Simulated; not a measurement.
# SrNiO3, r2SCAN0: a self-consistent calculation at fixed positions

Program: an electronic-structure code (development build), plane waves with its own PAW datasets. The cell is a known structure type with other elements put in, at an estimated volume. It was generated, and needn't be a real material.

## Input

Lengths are in Å, energies in eV and positions fractional. Keys for the starting density, mixing and convergence are left out.

```yaml
crystal:
  lattice:
    - [3.828176, 0.0, 0.0]
    - [0.0, 3.828176, 0.0]
    - [0.0, 0.0, 3.828176]
  atoms:
    - { symbol: Sr, position: [0.5, 0.5, 0.5], spin: 0.0 }
    - { symbol: Ni, position: [0.0, 0.0, 0.0], spin: 2.0 }
    - { symbol: O, position: [0.5, 0.0, 0.0], spin: 0.0 }
    - { symbol: O, position: [0.0, 0.5, 0.0], spin: 0.0 }
    - { symbol: O, position: [0.0, 0.0, 0.5], spin: 0.0 }
kpoints:
  mp_grid: { grid: [5, 5, 5], shift: [0, 0, 0] }
magnetization:
  spin_polarized: true
scf:
  occupations: { method: fermi_dirac }
hamiltonian:
  pseudopotentials: { kind: paw }
  xc: r2scan0
basis:
  ecutwfc: 500
```

## Result

- Free energy: -11102.5785 eV per cell, -2220.5157 eV per atom (its zero depends on the PAW datasets)
- Energy extrapolated to zero smearing: -11102.5752 eV per cell
- Valence electrons: 46
- k-points at the start of the run: 10
- Spin: collinear
- Total spin moment of the cell: about 0.0 μB

Electrons near each atom are the smooth valence density's integral over a sphere (radii in Å: Sr 1.40, Ni 1.38, O 0.95). The spheres may overlap, only waves up to 11 Å⁻¹ are summed, and the values aren't ionic charges. The spin moments are the program's own, from other spheres that don't overlap.

| Atom | Electrons | Spin moment, μB |
|---|---|---|
| Sr 1 | 8.07 | 0.01 |
| Ni 2 | 18.48 | 1.22 |
| O 3 | 5.66 | -0.40 |
| O 4 | 5.66 | -0.43 |
| O 5 | 5.66 | -0.43 |

Long-wave Fourier components of the smooth valence density, as its integral over the cell times exp(-iG·r), in electrons:

| h k l | d, Å | Re | Im |
|---|---|---|---|
| 0 0 1 | 3.828 | 13.8 | 0.00 |
| 0 1 0 | 3.828 | 13.8 | 0.00 |
| 1 0 0 | 3.828 | 13.7 | 0.00 |
| 0 1 1 | 2.707 | 12.5 | 0.00 |
| 0 1 -1 | 2.707 | 12.5 | 0.00 |
| 1 0 1 | 2.707 | 12.5 | 0.00 |
| 1 0 -1 | 2.707 | 12.5 | 0.00 |
| 1 1 0 | 2.707 | 12.5 | 0.00 |
| 1 -1 0 | 2.707 | 12.5 | 0.00 |
| 1 1 1 | 2.210 | -1.92 | 0.00 |
| 1 1 -1 | 2.210 | -1.92 | 0.00 |
| 1 -1 1 | 2.210 | -1.92 | 0.00 |
| 1 -1 -1 | 2.210 | -1.92 | 0.00 |
| 0 0 2 | 1.914 | 20.5 | 0.00 |

This state isn't known to be the ground state.
